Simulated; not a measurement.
# Ca2IP, PBE: a self-consistent calculation at fixed positions

Program: an electronic-structure code (development build), plane waves with its own PAW datasets. The cell is strained, with displaced atoms. It was generated, and needn't be a real material.

## Input

Lengths are in Å, energies in eV and positions fractional. Keys for the starting density, mixing and convergence are left out.

```yaml
crystal:
  lattice:
    - [4.372703, -3.5e-05, -0.001773]
    - [-2.186382, 3.786176, -0.000233]
    - [-2.189405, 1.259852, 7.507409]
  atoms:
    - { symbol: Ca, position: [0.244213, 0.733123, 0.698236] }
    - { symbol: Ca, position: [0.758705, 0.210178, 0.30533] }
    - { symbol: I, position: [0.98708, 0.973098, 0.012624] }
    - { symbol: P, position: [0.484933, 0.49318, 0.51199] }
kpoints:
  mp_grid: { grid: [5, 5, 3], shift: [0.0, 0.0, 0.0] }
magnetization:
  spin_polarized: false
scf:
  occupations: { method: fermi_dirac }
  lower_state_search: "off"
hamiltonian:
  pseudopotentials: { kind: paw }
  xc: pbe
basis:
  ecutwfc: 420
```

## Result

- Free energy: -11907.8652 eV per cell, -2976.9663 eV per atom (its zero depends on the PAW datasets)
- Energy extrapolated to zero smearing: -11907.8652 eV per cell
- Valence electrons: 42
- k-points at the start of the run: 38
- Spin: not polarised

Electrons near each atom are the smooth valence density's integral over a sphere (radii in Å: Ca 1.40, I 1.40, P 1.39). The spheres may overlap, only waves up to 11 Å⁻¹ are summed, and the values aren't ionic charges.

| Atom | Electrons |
|---|---|
| Ca 1 | 8.43 |
| Ca 2 | 8.39 |
| I 3 | 15.14 |
| P 4 | 4.48 |

Long-wave Fourier components of the smooth valence density, as the integral over the cell of the density times exp(-iG·r), in electrons:

| h k l | d, Å | Re | Im |
|---|---|---|---|
| 0 0 1 | 7.507 | 5.05 | -0.82 |
| 0 0 2 | 3.753 | 4.37 | -2.11 |
| 1 -1 -1 | 3.735 | 12.0 | -0.98 |
| 0 1 0 | 3.734 | 9.91 | 2.07 |
| 1 0 0 | 3.734 | 9.72 | 0.69 |
| 1 0 -1 | 3.590 | 1.86 | 2.30 |
| 1 -1 0 | 3.589 | 1.77 | 1.49 |
| 0 1 1 | 3.588 | 2.07 | -1.11 |
| 1 -1 -2 | 3.143 | 22.2 | -0.43 |
| 0 1 -1 | 3.143 | 22.7 | 4.81 |
| 1 0 1 | 3.141 | 23.3 | -0.15 |
| 1 0 -2 | 2.900 | 14.4 | 2.03 |
| 1 -1 1 | 2.898 | 12.7 | -2.56 |
| 0 1 2 | 2.897 | 14.3 | 1.24 |

This state isn't known to be the ground state.
